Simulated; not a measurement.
# S8Pd4, a composed functional: a self-consistent calculation at fixed positions

Program: an electronic-structure code (development build), plane waves with its own PAW datasets. The cell matches entry 2310589 of the Crystallography Open Database, at 1.039 times its volume per atom.

## Input

Lengths are in Å, energies in eV and positions fractional. Keys for the starting density, mixing and convergence are left out.

```yaml
crystal:
  lattice:
    - [5.52932474, 0.0, 0.0]
    - [0.0, 5.61135319, 0.0]
    - [0.0, 0.0, 7.6266199]
  atoms:
    - { symbol: S, position: [0.107, 0.112, 0.425] }
    - { symbol: S, position: [0.393, 0.888, 0.925] }
    - { symbol: S, position: [0.607, 0.388, 0.575] }
    - { symbol: S, position: [0.893, 0.612, 0.075] }
    - { symbol: S, position: [0.893, 0.888, 0.575] }
    - { symbol: S, position: [0.607, 0.112, 0.075] }
    - { symbol: S, position: [0.393, 0.612, 0.425] }
    - { symbol: S, position: [0.107, 0.388, 0.925] }
    - { symbol: Pd, position: [0.0, 0.0, 0.0] }
    - { symbol: Pd, position: [0.5, 0.0, 0.5] }
    - { symbol: Pd, position: [0.5, 0.5, 0.0] }
    - { symbol: Pd, position: [0.0, 0.5, 0.5] }
kpoints:
  mp_grid: { grid: [3, 3, 3], shift: [0.0, 0.5, 0.5] }
magnetization:
  spin_polarized: false
scf:
  occupations: { method: cold, width: 0.013 }
  lower_state_search: "off"
hamiltonian:
  pseudopotentials: { kind: paw }
  xc: { exchange: pbe, correlation: none }
basis:
  ecutwfc: 420
```

## Result

- Free energy: -34705.1570 eV per cell, -2892.0964 eV per atom (its zero depends on the PAW datasets)
- Energy extrapolated to zero smearing: -34705.1570 eV per cell
- Valence electrons: 120
- k-points at the start of the run: 8
- Spin: not polarised

Electrons near each atom are the smooth valence density's integral over a sphere (radii in Å: S 1.32, Pd 1.40). The spheres may overlap, only waves up to 11 Å⁻¹ are summed, and the values aren't ionic charges.

| Atom | Electrons |
|---|---|
| S 1 | 5.54 |
| S 2 | 5.54 |
| S 3 | 5.54 |
| S 4 | 5.54 |
| S 5 | 5.54 |
| S 6 | 5.54 |
| S 7 | 5.54 |
| S 8 | 5.54 |
| Pd 9 | 17.50 |
| Pd 10 | 17.50 |
| Pd 11 | 17.50 |
| Pd 12 | 17.50 |

Long-wave Fourier components of the smooth valence density, as its integral over the cell times exp(-iG·r), in electrons:

| h k l | d, Å | Re | Im |
|---|---|---|---|
| 0 0 2 | 3.813 | 70.2 | 0.00 |
| 1 1 1 | 3.499 | 38.2 | 0.00 |
| 1 1 -1 | 3.499 | 38.2 | 0.00 |
| 1 -1 1 | 3.499 | 38.2 | 0.00 |
| 1 -1 -1 | 3.499 | 38.2 | 0.00 |
| 1 0 2 | 3.139 | 10.8 | 0.00 |
| 1 0 -2 | 3.139 | -10.8 | 0.00 |
| 0 2 0 | 2.806 | 47.2 | 0.00 |
| 2 0 0 | 2.765 | 47.7 | 0.00 |
| 1 1 2 | 2.740 | 7.10 | 0.00 |
| 1 1 -2 | 2.740 | -7.10 | 0.00 |
| 1 -1 2 | 2.740 | -7.10 | 0.00 |
| 1 -1 -2 | 2.740 | 7.10 | 0.00 |
| 0 2 1 | 2.633 | -7.34 | 0.00 |

This state isn't known to be the ground state.
